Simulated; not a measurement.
# W2Se, PBE: a self-consistent calculation at fixed positions

Program: an electronic-structure code (development build), plane waves with its own PAW datasets. The cell is a known structure type with other elements put in, then strained and with its atoms displaced. It was generated, and needn't be a real material.

## Input

Lengths are in Å, energies in eV and positions fractional. Keys for the starting density, mixing and convergence are left out.

```yaml
crystal:
  lattice:
    - [0.067754, 3.59072, 3.506643]
    - [3.59876, -0.03506, 3.609457]
    - [3.523132, 3.617906, 0.040568]
  atoms:
    - { symbol: W, position: [0.249955, 0.252385, 0.250487] }
    - { symbol: W, position: [0.73879, 0.744709, 0.749098] }
    - { symbol: Se, position: [0.000476, 0.016643, 0.989421] }
kpoints:
  mp_grid: { grid: [5, 4, 5], shift: [0.5, 0.5, 0.0] }
magnetization:
  spin_polarized: false
scf:
  occupations: { method: fermi_dirac }
  lower_state_search: "off"
hamiltonian:
  pseudopotentials: { kind: paw }
  xc: pbe
basis:
  ecutwfc: 420
```

## Result

- Free energy: -26229.5756 eV per cell, -8743.1919 eV per atom (its zero depends on the PAW datasets)
- Energy extrapolated to zero smearing: -26229.4382 eV per cell
- Valence electrons: 44
- k-points at the start of the run: 50
- Spin: not polarised

Electrons near each atom are the smooth valence density's integral over a sphere (radii in Å: W 1.40, Se 1.40). The spheres may overlap, only waves up to 11 Å⁻¹ are summed, and the values aren't ionic charges.

| Atom | Electrons |
|---|---|
| W 1 | 11.76 |
| W 2 | 11.75 |
| Se 3 | 14.75 |

Long-wave Fourier components of the smooth valence density, as its integral over the cell times exp(-iG·r), in electrons:

| h k l | d, Å | Re | Im |
|---|---|---|---|
| 0 1 0 | 4.195 | 12.2 | -1.33 |
| 1 1 1 | 4.141 | 13.9 | -0.46 |
| 0 0 1 | 4.076 | 12.5 | 0.83 |
| 1 0 0 | 4.035 | 11.9 | -0.06 |
| 1 0 1 | 3.621 | -5.30 | 0.13 |
| 1 1 0 | 3.535 | -5.07 | -2.05 |
| 0 1 1 | 3.525 | -5.03 | -0.63 |
| 0 1 -1 | 2.552 | 21.2 | -1.54 |
| 1 2 1 | 2.548 | 21.1 | -0.74 |
| 1 -1 0 | 2.528 | 21.1 | 1.27 |
| 1 1 2 | 2.524 | 21.0 | 0.78 |
| 2 1 1 | 2.508 | 20.8 | 0.51 |
| 1 0 -1 | 2.447 | 20.3 | -0.27 |
| 1 -1 1 | 2.193 | 8.14 | 1.40 |

This state isn't known to be the ground state.
